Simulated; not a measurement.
# Sb2P2Ca, BLYP: a self-consistent calculation at fixed positions

Program: an electronic-structure code (development build), plane waves with its own PAW datasets. The cell is a known structure type with other elements put in, at an estimated volume. It was generated, and needn't be a real material.

## Input

Lengths are in Å, energies in eV and positions fractional. Keys for the starting density, mixing and convergence are left out.

```yaml
crystal:
  lattice:
    - [2.200451, 3.811293, 0.0]
    - [-2.200451, 3.811293, 0.0]
    - [0.0, 0.0, 7.450364]
  atoms:
    - { symbol: Sb, position: [0.3333, 0.3334, 0.6318] }
    - { symbol: Sb, position: [0.6667, 0.6666, 0.3682] }
    - { symbol: P, position: [0.3333, 0.3334, 0.2606] }
    - { symbol: P, position: [0.6667, 0.6666, 0.7394] }
    - { symbol: Ca, position: [0.0, 0.0, 0.0] }
kpoints:
  mp_grid: { grid: [5, 5, 3], shift: [0.0, 0.0, 0.5] }
magnetization:
  spin_polarized: false
scf:
  occupations: { method: fermi_dirac, width: 0.0209 }
  lower_state_search: "off"
hamiltonian:
  pseudopotentials: { kind: paw }
  xc: blyp
basis:
  ecutwfc: 420
```

## Result

- Free energy: -16343.2686 eV per cell, -3268.6537 eV per atom (its zero depends on the PAW datasets)
- Energy extrapolated to zero smearing: -16343.2661 eV per cell
- Valence electrons: 50
- k-points at the start of the run: 24
- Spin: not polarised

Electrons near each atom are the smooth valence density's integral over a sphere (radii in Å: Sb 1.40, P 1.39, Ca 1.40). The spheres may overlap, only waves up to 11 Å⁻¹ are summed, and the values aren't ionic charges.

| Atom | Electrons |
|---|---|
| Sb 1 | 13.15 |
| Sb 2 | 13.15 |
| P 3 | 4.52 |
| P 4 | 4.52 |
| Ca 5 | 8.38 |

Long-wave Fourier components of the smooth valence density, as its integral over the cell times exp(-iG·r), in electrons:

| h k l | d, Å | Re | Im |
|---|---|---|---|
| 0 0 1 | 7.450 | -10.0 | 0.00 |
| 1 0 0 | 3.811 | -6.64 | 0.00 |
| 1 1 0 | 3.811 | -6.64 | 0.00 |
| 0 1 0 | 3.811 | -6.65 | 0.00 |
| 0 0 2 | 3.725 | -0.40 | 0.00 |
| 1 0 1 | 3.393 | 21.3 | 0.00 |
| 1 0 -1 | 3.393 | 4.38 | 0.00 |
| 1 1 1 | 3.393 | 4.38 | 0.00 |
| 1 1 -1 | 3.393 | 21.3 | 0.00 |
| 0 1 1 | 3.393 | 21.3 | 0.00 |
| 0 1 -1 | 3.393 | 4.39 | 0.00 |
| 1 0 2 | 2.664 | -6.42 | 0.00 |
| 1 0 -2 | 2.664 | 20.5 | 0.00 |
| 1 1 2 | 2.664 | 20.5 | 0.00 |

This state isn't known to be the ground state.
